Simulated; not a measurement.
# Ag3Ge3Y3, r2SCAN: a self-consistent calculation at fixed positions

Program: an electronic-structure code (development build), plane waves with its own PAW datasets. The cell is a known structure type with other elements put in, then strained and with its atoms displaced. It was generated, and needn't be a real material.

## Input

Lengths are in Å, energies in eV and positions fractional. Keys for the starting density, mixing and convergence are left out.

```yaml
crystal:
  lattice:
    - [3.60146, 6.210392, 0.008357]
    - [-3.601238, 6.210263, 0.029749]
    - [-0.012616, 0.012975, 4.206314]
  atoms:
    - { symbol: Ag, position: [0.238796, 0.745319, 0.545647] }
    - { symbol: Ag, position: [0.716949, 0.043997, 0.541088] }
    - { symbol: Ag, position: [0.041314, 0.242354, 0.491704] }
    - { symbol: Ge, position: [0.965834, 0.012586, 0.932539] }
    - { symbol: Ge, position: [0.315781, 0.359543, 0.565027] }
    - { symbol: Ge, position: [0.647682, 0.682641, 0.417699] }
    - { symbol: "Y", position: [0.546209, 0.444475, 0.99431] }
    - { symbol: "Y", position: [0.407742, 0.992724, 0.019943] }
    - { symbol: "Y", position: [0.029703, 0.592568, 0.991767] }
kpoints:
  mp_grid: { grid: [3, 3, 4], shift: [0.0, 0.0, 0.0] }
magnetization:
  spin_polarized: false
scf:
  occupations: { method: fermi_dirac, width: 0.0182 }
  lower_state_search: "off"
hamiltonian:
  pseudopotentials: { kind: paw }
  xc: r2scan
basis:
  ecutwfc: 500
```

## Result

- Free energy: -47303.8190 eV per cell, -5255.9799 eV per atom (its zero depends on the PAW datasets)
- Energy extrapolated to zero smearing: -47303.8179 eV per cell
- Valence electrons: 132
- k-points at the start of the run: 19
- Spin: not polarised

Electrons near each atom are the smooth valence density's integral over a sphere (radii in Å: Ag 1.40, Ge 1.40, Y 1.40). The spheres may overlap, only waves up to 11 Å⁻¹ are summed, and the values aren't ionic charges.

| Atom | Electrons |
|---|---|
| Ag 1 | 18.31 |
| Ag 2 | 18.23 |
| Ag 3 | 18.16 |
| Ge 4 | 13.18 |
| Ge 5 | 13.41 |
| Ge 6 | 13.13 |
| Y 7 | 8.91 |
| Y 8 | 8.88 |
| Y 9 | 8.94 |

Long-wave Fourier components of the smooth valence density, as the integral over the cell of the density times exp(-iG·r), in electrons:

| h k l | d, Å | Re | Im |
|---|---|---|---|
| 1 0 0 | 6.231 | 6.66 | -7.45 |
| 0 1 0 | 6.231 | 9.22 | -1.62 |
| 1 1 0 | 6.210 | 10.6 | 5.44 |
| 0 0 1 | 4.206 | -33.2 | 10.8 |
| 1 -1 0 | 3.601 | 8.49 | 24.5 |
| 2 1 0 | 3.590 | 5.88 | -10.3 |
| 1 2 0 | 3.589 | 11.5 | 14.5 |
| 0 1 1 | 3.500 | 6.14 | 9.96 |
| 1 1 1 | 3.493 | -10.5 | 10.5 |
| 1 0 -1 | 3.490 | -4.71 | -0.72 |
| 1 0 1 | 3.483 | 9.30 | 9.82 |
| 0 1 -1 | 3.473 | -3.14 | -1.65 |
| 1 1 -1 | 3.473 | 18.2 | -9.24 |
| 2 0 0 | 3.115 | -2.20 | -11.7 |

This state isn't known to be the ground state.
